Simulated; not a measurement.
# Ir4In12, a composed functional: a self-consistent calculation at fixed positions

Program: an electronic-structure code (development build), plane waves with its own PAW datasets. The cell is a known structure type with other elements put in, at an estimated volume. It was generated, and needn't be a real material.

## Input

Lengths are in Å, energies in eV and positions fractional. Keys for the starting density, mixing and convergence are left out.

```yaml
crystal:
  lattice:
    - [-4.53822, 4.53822, 4.53822]
    - [4.53822, -4.53822, 4.53822]
    - [4.53822, 4.53822, -4.53822]
  atoms:
    - { symbol: Ir, position: [0.5, 0.5, 0.5] }
    - { symbol: Ir, position: [0.0, 0.0, 0.5] }
    - { symbol: Ir, position: [0.5, 0.0, 0.0] }
    - { symbol: Ir, position: [0.0, 0.5, 0.0] }
    - { symbol: In, position: [0.4945, 0.1538, 0.3407] }
    - { symbol: In, position: [0.8131, 0.1538, 0.6593] }
    - { symbol: In, position: [0.5055, 0.8462, 0.6593] }
    - { symbol: In, position: [0.1869, 0.8462, 0.3407] }
    - { symbol: In, position: [0.3407, 0.4945, 0.1538] }
    - { symbol: In, position: [0.6593, 0.8131, 0.1538] }
    - { symbol: In, position: [0.6593, 0.5055, 0.8462] }
    - { symbol: In, position: [0.3407, 0.1869, 0.8462] }
    - { symbol: In, position: [0.1538, 0.3407, 0.4945] }
    - { symbol: In, position: [0.1538, 0.6593, 0.8131] }
    - { symbol: In, position: [0.8462, 0.6593, 0.5055] }
    - { symbol: In, position: [0.8462, 0.3407, 0.1869] }
kpoints:
  mp_grid: { grid: [3, 3, 3], shift: [0.0, 0.0, 0.0] }
magnetization:
  spin_polarized: false
scf:
  occupations: { method: fermi_dirac, width: 0.0165 }
  lower_state_search: "off"
hamiltonian:
  pseudopotentials: { kind: paw }
  xc: { exchange: r2scan, correlation: pbe }
basis:
  ecutwfc: 500
```

## Result

- Free energy: -115121.6268 eV per cell, -7195.1017 eV per atom (its zero depends on the PAW datasets)
- Energy extrapolated to zero smearing: -115121.6233 eV per cell
- Valence electrons: 224
- k-points at the start of the run: 4
- Spin: not polarised

Electrons near each atom are the smooth valence density's integral over a sphere (radii in Å: Ir 1.40, In 1.40). The spheres may overlap, only waves up to 11 Å⁻¹ are summed, and the values aren't ionic charges.

| Atom | Electrons |
|---|---|
| Ir 1 | 16.33 |
| Ir 2 | 16.33 |
| Ir 3 | 16.33 |
| Ir 4 | 16.33 |
| In 5 | 11.61 |
| In 6 | 11.61 |
| In 7 | 11.61 |
| In 8 | 11.61 |
| In 9 | 11.61 |
| In 10 | 11.61 |
| In 11 | 11.61 |
| In 12 | 11.61 |
| In 13 | 11.61 |
| In 14 | 11.61 |
| In 15 | 11.61 |
| In 16 | 11.61 |

Long-wave Fourier components of the smooth valence density, as the integral over the cell of the density times exp(-iG·r), in electrons:

| h k l | d, Å | Re | Im |
|---|---|---|---|
| 0 0 1 | 6.418 | -12.5 | 0.00 |
| 0 1 0 | 6.418 | -12.5 | 0.00 |
| 0 1 -1 | 6.418 | -12.5 | 0.00 |
| 1 0 0 | 6.418 | -12.5 | 0.00 |
| 1 0 -1 | 6.418 | -12.5 | 0.00 |
| 1 -1 0 | 6.418 | -12.5 | 0.00 |
| 1 1 -1 | 4.538 | -44.8 | 0.00 |
| 1 -1 1 | 4.538 | -44.8 | 0.00 |
| 1 -1 -1 | 4.538 | -44.8 | 0.00 |
| 0 1 1 | 3.705 | -12.5 | 0.00 |
| 0 1 -2 | 3.705 | -12.5 | 0.00 |
| 0 2 -1 | 3.705 | -12.5 | 0.00 |
| 1 0 1 | 3.705 | -12.5 | 0.00 |
| 1 0 -2 | 3.705 | -12.5 | 0.00 |

This state isn't known to be the ground state.
